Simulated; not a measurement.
# Ce2Si2O8, PBE: a self-consistent calculation at fixed positions

Program: an electronic-structure code (development build), plane waves with its own PAW datasets. The cell is disordered. It was generated, and needn't be a real material.

## Input

Lengths are in Å, energies in eV and positions fractional. Keys for the starting density, mixing and convergence are left out.

```yaml
crystal:
  lattice:
    - [5.81785, -1.37652, -0.258982]
    - [-0.044907, 6.314411, 0.940145]
    - [-0.015316, 0.462839, 4.729695]
  atoms:
    - { symbol: Ce, position: [0.343995, 0.41691, 0.335143] }
    - { symbol: Ce, position: [0.286296, 0.863384, 0.560209] }
    - { symbol: Si, position: [0.099424, 0.15982, 0.915003] }
    - { symbol: Si, position: [0.834051, 0.654706, 0.323682] }
    - { symbol: O, position: [0.955895, 0.828224, 0.919879] }
    - { symbol: O, position: [0.914849, 0.363569, 0.092418] }
    - { symbol: O, position: [0.657326, 0.737202, 0.849735] }
    - { symbol: O, position: [0.78449, 0.304746, 0.4465] }
    - { symbol: O, position: [0.49858, 0.849746, 0.073098] }
    - { symbol: O, position: [0.615484, 0.183369, 0.167318] }
    - { symbol: O, position: [0.761061, 0.209564, 0.835453] }
    - { symbol: O, position: [0.785576, 0.984164, 0.155553] }
kpoints:
  mp_grid: { grid: [3, 3, 4], shift: [0.0, 0.5, 0.0] }
magnetization:
  spin_polarized: false
scf:
  occupations: { method: fermi_dirac }
  lower_state_search: "off"
hamiltonian:
  pseudopotentials: { kind: paw }
  xc: pbe
basis:
  ecutwfc: 420
```

## Result

- Free energy: -18937.7705 eV per cell, -1578.1475 eV per atom (its zero depends on the PAW datasets)
- Energy extrapolated to zero smearing: -18937.4570 eV per cell
- Valence electrons: 80
- k-points at the start of the run: 19
- Spin: not polarised

Electrons near each atom are the smooth valence density's integral over a sphere (radii in Å: Ce 1.40, Si 1.40, O 0.95). The spheres may overlap, only waves up to 11 Å⁻¹ are summed, and the values aren't ionic charges.

| Atom | Electrons |
|---|---|
| Ce 1 | 9.32 |
| Ce 2 | 9.26 |
| Si 3 | 3.24 |
| Si 4 | 3.18 |
| O 5 | 5.53 |
| O 6 | 5.45 |
| O 7 | 5.37 |
| O 8 | 5.41 |
| O 9 | 5.43 |
| O 10 | 5.39 |
| O 11 | 5.41 |
| O 12 | 5.48 |

Long-wave Fourier components of the smooth valence density, as its integral over the cell times exp(-iG·r), in electrons:

| h k l | d, Å | Re | Im |
|---|---|---|---|
| 0 1 0 | 6.025 | 7.07 | -2.02 |
| 1 0 0 | 5.808 | -3.13 | 13.4 |
| 1 -1 0 | 4.769 | -9.84 | 6.99 |
| 0 0 1 | 4.610 | 9.96 | -9.13 |
| 0 1 1 | 4.160 | -2.14 | 7.41 |
| 1 1 0 | 3.768 | 6.62 | 0.09 |
| 1 -1 -1 | 3.692 | -1.69 | 5.80 |
| 1 0 -1 | 3.630 | 2.35 | 9.68 |
| 1 0 1 | 3.592 | 4.09 | 18.5 |
| 0 1 -1 | 3.307 | 16.1 | -0.62 |
| 1 1 1 | 3.139 | 1.14 | 4.40 |
| 1 -1 1 | 3.034 | 6.41 | 10.1 |
| 0 2 0 | 3.012 | -13.6 | 16.3 |
| 1 -2 0 | 2.970 | -4.54 | -12.4 |

This state isn't known to be the ground state.
